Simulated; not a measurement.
# AsNiO6Sr2TmRu2Ge2, PBE: a self-consistent calculation at fixed positions

Program: an electronic-structure code (development build), plane waves with its own PAW datasets. The cell is a stack of two films. It was generated, and needn't be a real material.

## Input

Lengths are in Å, energies in eV and positions fractional. Keys for the starting density, mixing and convergence are left out.

```yaml
crystal:
  lattice:
    - [5.718268, 0.016828, -0.029402]
    - [0.017144, 5.750436, 0.038375]
    - [-0.034899, 0.04471, 6.72896]
  atoms:
    - { symbol: As, position: [0.495455, 0.927333, 0.130515] }
    - { symbol: Ni, position: [0.975117, 0.426461, 0.152305] }
    - { symbol: O, position: [0.211934, 0.700014, 0.142027] }
    - { symbol: O, position: [0.284622, 0.179396, 0.143602] }
    - { symbol: O, position: [0.793322, 0.130617, 0.120335] }
    - { symbol: O, position: [0.721717, 0.654798, 0.129624] }
    - { symbol: O, position: [0.498481, 0.927137, 0.403272] }
    - { symbol: O, position: [0.983324, 0.413864, 0.437564] }
    - { symbol: Sr, position: [0.972961, 0.938783, 0.430853] }
    - { symbol: Sr, position: [0.477562, 0.427556, 0.420989] }
    - { symbol: Tm, position: [0.25201, 0.104926, 0.78682] }
    - { symbol: Ru, position: [0.776128, 0.885467, 0.782185] }
    - { symbol: Ru, position: [0.764727, 0.37583, 0.78445] }
    - { symbol: Ge, position: [0.067674, 0.605548, 0.685558] }
    - { symbol: Ge, position: [0.449874, 0.620142, 0.893469] }
kpoints:
  mp_grid: { grid: [3, 3, 3], shift: [0.0, 0.0, 0.5] }
magnetization:
  spin_polarized: false
scf:
  occupations: { method: fermi_dirac }
  lower_state_search: "off"
hamiltonian:
  pseudopotentials: { kind: paw }
  xc: pbe
basis:
  ecutwfc: 420
```

## Result

- Free energy: -54442.7897 eV per cell, -3629.5193 eV per atom (its zero depends on the PAW datasets)
- Energy extrapolated to zero smearing: -54442.4708 eV per cell
- Valence electrons: 172
- k-points at the start of the run: 14
- Spin: not polarised

Electrons near each atom are the smooth valence density's integral over a sphere (radii in Å: As 1.40, Ni 1.38, O 0.95, Sr 1.40, Tm 1.40, Ru 1.40, Ge 1.40). The spheres may overlap, only waves up to 11 Å⁻¹ are summed, and the values aren't ionic charges.

| Atom | Electrons |
|---|---|
| As 1 | 14.98 |
| Ni 2 | 17.83 |
| O 3 | 5.58 |
| O 4 | 5.64 |
| O 5 | 5.54 |
| O 6 | 5.62 |
| O 7 | 5.64 |
| O 8 | 5.58 |
| Sr 9 | 8.26 |
| Sr 10 | 8.07 |
| Tm 11 | 20.95 |
| Ru 12 | 15.14 |
| Ru 13 | 15.17 |
| Ge 14 | 13.55 |
| Ge 15 | 13.24 |

Long-wave Fourier components of the smooth valence density, as its integral over the cell times exp(-iG·r), in electrons:

| h k l | d, Å | Re | Im |
|---|---|---|---|
| 0 0 1 | 6.728 | 25.2 | 14.7 |
| 0 1 0 | 5.750 | -3.34 | 1.47 |
| 1 0 0 | 5.718 | 6.59 | 1.20 |
| 0 1 1 | 4.400 | -0.30 | 4.63 |
| 1 0 -1 | 4.380 | -13.1 | -1.86 |
| 0 1 -1 | 4.343 | 1.52 | -2.03 |
| 1 0 1 | 4.335 | -9.82 | 4.09 |
| 1 1 0 | 4.067 | -25.7 | -20.7 |
| 1 -1 0 | 4.042 | -15.7 | 2.48 |
| 1 -1 -1 | 3.491 | -22.4 | -11.7 |
| 1 1 1 | 3.484 | -10.4 | -10.3 |
| 1 1 -1 | 3.477 | -3.20 | -27.6 |
| 1 -1 1 | 3.440 | 11.2 | 30.1 |
| 0 0 2 | 3.364 | -35.8 | -7.86 |

This state isn't known to be the ground state.
